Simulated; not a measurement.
# Au2Te8I2, a composed functional: a self-consistent calculation at fixed positions

Program: an electronic-structure code (development build), plane waves with its own PAW datasets. The cell is a crystal's, with a point defect. It was generated, and needn't be a real material.

## Input

Lengths are in Å, energies in eV and positions fractional. Keys for the starting density, mixing and convergence are left out.

```yaml
crystal:
  lattice:
    - [-3.254126, 0.049572, 8.808963]
    - [-0.016326, 4.743306, 0.020764]
    - [-9.483746, 0.032579, -0.007272]
  atoms:
    - { symbol: Au, position: [0.029078, 0.065515, 0.999653] }
    - { symbol: Au, position: [0.477598, 0.026354, 0.510887] }
    - { symbol: Te, position: [0.249277, 0.485862, 0.255391] }
    - { symbol: I, position: [0.736025, 0.514786, 0.766616] }
    - { symbol: I, position: [0.985655, 0.023682, 0.680738] }
    - { symbol: Te, position: [0.461047, 0.001435, 0.810059] }
    - { symbol: Te, position: [0.032086, 0.982154, 0.296041] }
    - { symbol: Te, position: [0.525671, 0.942134, 0.196817] }
    - { symbol: Te, position: [0.256, 0.441893, 0.946538] }
    - { symbol: Te, position: [0.255557, 0.494086, 0.553136] }
    - { symbol: Te, position: [0.812643, 0.556753, 0.998749] }
    - { symbol: Te, position: [0.70586, 0.580655, 0.472304] }
kpoints:
  mp_grid: { grid: [2, 4, 2], shift: [0.0, 0.5, 0.0] }
magnetization:
  spin_polarized: false
scf:
  occupations: { method: fermi_dirac }
  lower_state_search: "off"
hamiltonian:
  pseudopotentials: { kind: paw }
  xc:
    exchange: { pbe: { weight: 1.0, kappa: 1.192, mu: 0.161 } }
    correlation: pbesol
total_charge: -1
basis:
  ecutwfc: 420
```

## Result

- Free energy: -96602.3102 eV per cell, -8050.1925 eV per atom (its zero depends on the PAW datasets)
- Energy extrapolated to zero smearing: -96602.1917 eV per cell
- Valence electrons: 201
- k-points at the start of the run: 8
- Spin: not polarised

Electrons near each atom are the smooth valence density's integral over a sphere (radii in Å: Au 1.40, Te 1.40, I 1.40). The spheres may overlap, only waves up to 11 Å⁻¹ are summed, and the values aren't ionic charges.

| Atom | Electrons |
|---|---|
| Au 1 | 17.74 |
| Au 2 | 17.72 |
| Te 3 | 13.99 |
| I 4 | 15.18 |
| I 5 | 15.07 |
| Te 6 | 14.03 |
| Te 7 | 13.98 |
| Te 8 | 13.96 |
| Te 9 | 14.10 |
| Te 10 | 13.99 |
| Te 11 | 14.11 |
| Te 12 | 14.02 |

Long-wave Fourier components of the smooth valence density, as its integral over the cell times exp(-iG·r), in electrons:

| h k l | d, Å | Re | Im |
|---|---|---|---|
| 0 0 1 | 8.899 | 0.77 | 9.34 |
| 1 0 0 | 8.811 | 0.35 | -9.19 |
| 1 0 1 | 7.741 | 7.15 | -0.58 |
| 1 0 -1 | 5.397 | 36.5 | 1.75 |
| 0 1 0 | 4.743 | 6.77 | 0.64 |
| 1 0 2 | 4.675 | 0.79 | -3.67 |
| 2 0 1 | 4.637 | -16.3 | 0.58 |
| 0 0 2 | 4.449 | 10.8 | 3.30 |
| 2 0 0 | 4.406 | 6.70 | -0.21 |
| 1 1 0 | 4.192 | -16.7 | -12.9 |
| 0 1 1 | 4.192 | 4.75 | -11.5 |
| 0 1 -1 | 4.180 | -10.1 | -1.80 |
| 1 -1 0 | 4.161 | 18.8 | 2.88 |
| 1 1 1 | 4.064 | 15.6 | -9.50 |

This state isn't known to be the ground state.
